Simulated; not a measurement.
# Cr3AlB4, a composed functional: a self-consistent calculation at fixed positions

Program: an electronic-structure code (development build), plane waves with its own PAW datasets. The cell is strained, with displaced atoms. It was generated, and needn't be a real material.

## Input

Lengths are in Å, energies in eV and positions fractional. Keys for the starting density, mixing and convergence are left out.

```yaml
crystal:
  lattice:
    - [2.894563, -0.000106, -0.004964]
    - [-0.000285, 7.780257, 0.177896]
    - [-0.004931, 0.065739, 2.902058]
  atoms:
    - { symbol: Cr, position: [0.015417, 0.312245, 0.017537] }
    - { symbol: Cr, position: [0.992131, 0.68806, 0.003771] }
    - { symbol: Al, position: [0.509057, 0.504132, 0.486176] }
    - { symbol: B, position: [0.515692, 0.209281, 0.500487] }
    - { symbol: B, position: [0.504105, 0.791049, 0.499292] }
    - { symbol: B, position: [0.979075, 0.10348, 0.512388] }
    - { symbol: B, position: [0.005027, 0.890206, 0.530482] }
    - { symbol: Cr, position: [0.502459, 0.996296, 0.007286] }
kpoints:
  mp_grid: { grid: [6, 3, 6], shift: [0.5, 0.0, 0.0] }
magnetization:
  spin_polarized: false
scf:
  occupations: { method: fermi_dirac }
  lower_state_search: "off"
hamiltonian:
  pseudopotentials: { kind: paw }
  xc: { exchange: { slater: 0.79, rpbe: 0.21 }, correlation: pbe }
basis:
  ecutwfc: 420
```

## Result

- Free energy: -11052.3904 eV per cell, -1381.5488 eV per atom (its zero depends on the PAW datasets)
- Energy extrapolated to zero smearing: -11052.3135 eV per cell
- Valence electrons: 57
- k-points at the start of the run: 54
- Spin: not polarised

Electrons near each atom are the smooth valence density's integral over a sphere (radii in Å: Cr 1.40, Al 1.40, B 1.15). The spheres may overlap, only waves up to 11 Å⁻¹ are summed, and the values aren't ionic charges.

| Atom | Electrons |
|---|---|
| Cr 1 | 14.24 |
| Cr 2 | 14.34 |
| Al 3 | 2.96 |
| B 4 | 3.62 |
| B 5 | 3.69 |
| B 6 | 3.86 |
| B 7 | 3.92 |
| Cr 8 | 14.60 |

Long-wave Fourier components of the smooth valence density, as its integral over the cell times exp(-iG·r), in electrons:

| h k l | d, Å | Re | Im |
|---|---|---|---|
| 0 1 0 | 7.774 | 6.23 | 0.46 |
| 0 2 0 | 3.887 | -5.92 | 0.52 |
| 0 0 1 | 2.900 | 21.7 | -1.35 |
| 1 0 0 | 2.895 | 8.71 | 0.07 |
| 0 1 1 | 2.758 | -0.88 | 0.59 |
| 1 1 0 | 2.713 | -14.7 | 0.29 |
| 1 -1 0 | 2.713 | -12.8 | 0.56 |
| 0 1 -1 | 2.677 | 0.76 | -0.12 |
| 0 3 0 | 2.591 | 21.2 | 0.52 |
| 0 2 1 | 2.377 | -1.80 | 0.79 |
| 1 2 0 | 2.322 | -15.7 | -0.03 |
| 1 -2 0 | 2.321 | -17.6 | 0.64 |
| 0 2 -1 | 2.275 | -2.50 | -0.09 |
| 1 0 -1 | 2.052 | 6.56 | 0.05 |

This state isn't known to be the ground state.
